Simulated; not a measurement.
# Cr3In3Dy3, PBE: a self-consistent calculation at fixed positions

Program: an electronic-structure code (development build), plane waves with its own PAW datasets. The cell is a known structure type with other elements put in, at an estimated volume. It was generated, and needn't be a real material.

## Input

Lengths are in Å, energies in eV and positions fractional. Keys for the starting density, mixing and convergence are left out.

```yaml
crystal:
  lattice:
    - [7.49033926, 0.0, 0.0]
    - [-3.74516963, 6.4868254, 0.0]
    - [0.0, 0.0, 3.93197795]
  atoms:
    - { symbol: Cr, position: [0.3333, 0.6667, 0.0] }
    - { symbol: Cr, position: [0.6667, 0.3333, 0.0] }
    - { symbol: Cr, position: [0.0, 0.0, 0.5] }
    - { symbol: In, position: [0.245, 0.0, 0.0] }
    - { symbol: In, position: [0.755, 0.755, 0.0] }
    - { symbol: In, position: [0.0, 0.245, 0.0] }
    - { symbol: Dy, position: [0.585, 0.0, 0.5] }
    - { symbol: Dy, position: [0.415, 0.415, 0.5] }
    - { symbol: Dy, position: [0.0, 0.585, 0.5] }
kpoints:
  mp_grid: { grid: [3, 3, 5], shift: [0.0, 0.0, 0.0] }
magnetization:
  spin_polarized: true
scf:
  occupations: { method: fermi_dirac, width: 0.0533 }
hamiltonian:
  pseudopotentials: { kind: paw }
  xc: pbe
basis:
  ecutwfc: 420
```

## Result

- Free energy: -58741.5191 eV per cell, -6526.8355 eV per atom (its zero depends on the PAW datasets)
- Energy extrapolated to zero smearing: -58741.4022 eV per cell
- Valence electrons: 141
- k-points at the start of the run: 23 (the crystal's symmetry wasn't imposed)
- Spin: collinear
- Total spin moment of the cell: about 3.4 μB

Electrons near each atom are the smooth valence density's integral over a sphere (radii in Å: Cr 1.40, In 1.40, Dy 1.40). The spheres may overlap, only waves up to 11 Å⁻¹ are summed, and the values aren't ionic charges. The spin moments are the program's own, from other spheres that don't overlap.

| Atom | Electrons | Spin moment, μB |
|---|---|---|
| Cr 1 | 13.18 | -3.35 |
| Cr 2 | 13.18 | -3.35 |
| Cr 3 | 13.38 | -3.23 |
| In 4 | 11.69 | 0.00 |
| In 5 | 11.69 | 0.01 |
| In 6 | 11.69 | 0.01 |
| Dy 7 | 17.87 | 4.68 |
| Dy 8 | 17.87 | 4.67 |
| Dy 9 | 17.87 | 4.68 |

Long-wave Fourier components of the smooth valence density, as its integral over the cell times exp(-iG·r), in electrons:

| h k l | d, Å | Re | Im |
|---|---|---|---|
| 0 1 0 | 6.487 | -0.70 | 0.00 |
| 1 0 0 | 6.487 | -0.70 | 0.00 |
| 1 -1 0 | 6.487 | -0.72 | 0.00 |
| 0 0 1 | 3.932 | -5.87 | 0.00 |
| 1 1 0 | 3.745 | 5.68 | 9.93 |
| 1 -2 0 | 3.745 | 5.68 | 9.94 |
| 2 -1 0 | 3.745 | 5.68 | -9.93 |
| 0 1 1 | 3.362 | -1.52 | 0.00 |
| 0 1 -1 | 3.362 | -1.52 | 0.00 |
| 1 0 1 | 3.362 | -1.51 | 0.00 |
| 1 0 -1 | 3.362 | -1.51 | 0.00 |
| 1 -1 1 | 3.362 | -1.53 | 0.00 |
| 1 -1 -1 | 3.362 | -1.53 | 0.00 |
| 0 2 0 | 3.243 | 17.9 | 0.00 |

This state isn't known to be the ground state. An open f shell has many self-consistent states, and a run often ends in a higher one.
